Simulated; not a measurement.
# Ca8Sb4, PBE: a self-consistent calculation at fixed positions

Program: an electronic-structure code (development build), plane waves with its own PAW datasets. The cell is a known structure type with other elements put in, then strained and with its atoms displaced. It was generated, and needn't be a real material.

## Input

Lengths are in Å, energies in eV and positions fractional. Keys for the starting density, mixing and convergence are left out.

```yaml
crystal:
  lattice:
    - [7.220704, 0.015175, -0.010649]
    - [0.011204, 5.322176, 2.4e-05]
    - [-0.014623, 4.5e-05, 9.942881]
  atoms:
    - { symbol: Ca, position: [0.040097, 0.240938, 0.716643] }
    - { symbol: Ca, position: [0.468302, 0.736106, 0.20135] }
    - { symbol: Ca, position: [0.530276, 0.251117, 0.796925] }
    - { symbol: Ca, position: [0.960024, 0.751157, 0.297253] }
    - { symbol: Sb, position: [0.221366, 0.248697, 0.3858] }
    - { symbol: Sb, position: [0.281966, 0.766844, 0.882025] }
    - { symbol: Sb, position: [0.721055, 0.245305, 0.113667] }
    - { symbol: Sb, position: [0.765353, 0.772129, 0.62296] }
    - { symbol: Ca, position: [0.166419, 0.262278, 0.061942] }
    - { symbol: Ca, position: [0.320368, 0.7473, 0.569467] }
    - { symbol: Ca, position: [0.672473, 0.24726, 0.441337] }
    - { symbol: Ca, position: [0.829824, 0.75083, 0.934936] }
kpoints:
  mp_grid: { grid: [3, 4, 2], shift: [0.0, 0.0, 0.0] }
magnetization:
  spin_polarized: false
scf:
  occupations: { method: fermi_dirac }
  lower_state_search: "off"
hamiltonian:
  pseudopotentials: { kind: paw }
  xc: pbe
basis:
  ecutwfc: 420
```

## Result

- Free energy: -40482.0300 eV per cell, -3373.5025 eV per atom (its zero depends on the PAW datasets)
- Energy extrapolated to zero smearing: -40481.8697 eV per cell
- Valence electrons: 140
- k-points at the start of the run: 14
- Spin: not polarised

Electrons near each atom are the smooth valence density's integral over a sphere (radii in Å: Ca 1.40, Sb 1.40). The spheres may overlap, only waves up to 11 Å⁻¹ are summed, and the values aren't ionic charges.

| Atom | Electrons |
|---|---|
| Ca 1 | 8.39 |
| Ca 2 | 8.39 |
| Ca 3 | 8.40 |
| Ca 4 | 8.38 |
| Sb 5 | 13.13 |
| Sb 6 | 13.16 |
| Sb 7 | 13.14 |
| Sb 8 | 13.15 |
| Ca 9 | 8.42 |
| Ca 10 | 8.43 |
| Ca 11 | 8.41 |
| Ca 12 | 8.43 |

Long-wave Fourier components of the smooth valence density, as its integral over the cell times exp(-iG·r), in electrons:

| h k l | d, Å | Re | Im |
|---|---|---|---|
| 0 0 1 | 9.943 | 1.22 | 1.85 |
| 1 0 0 | 7.221 | -0.90 | 0.05 |
| 1 0 -1 | 5.851 | -1.40 | 1.25 |
| 1 0 1 | 5.834 | -0.10 | -0.41 |
| 0 1 0 | 5.322 | 2.74 | -0.18 |
| 0 0 2 | 4.971 | 0.04 | 0.49 |
| 0 1 1 | 4.692 | -15.6 | 2.66 |
| 0 1 -1 | 4.692 | 13.9 | -2.95 |
| 1 1 0 | 4.293 | 0.10 | 0.45 |
| 1 -1 0 | 4.276 | 1.31 | 2.33 |
| 1 0 -2 | 4.100 | -23.0 | -1.93 |
| 1 0 2 | 4.089 | 22.5 | 1.88 |
| 1 1 -1 | 3.944 | 10.1 | -1.61 |
| 1 1 1 | 3.939 | 11.6 | -1.93 |

This state isn't known to be the ground state.
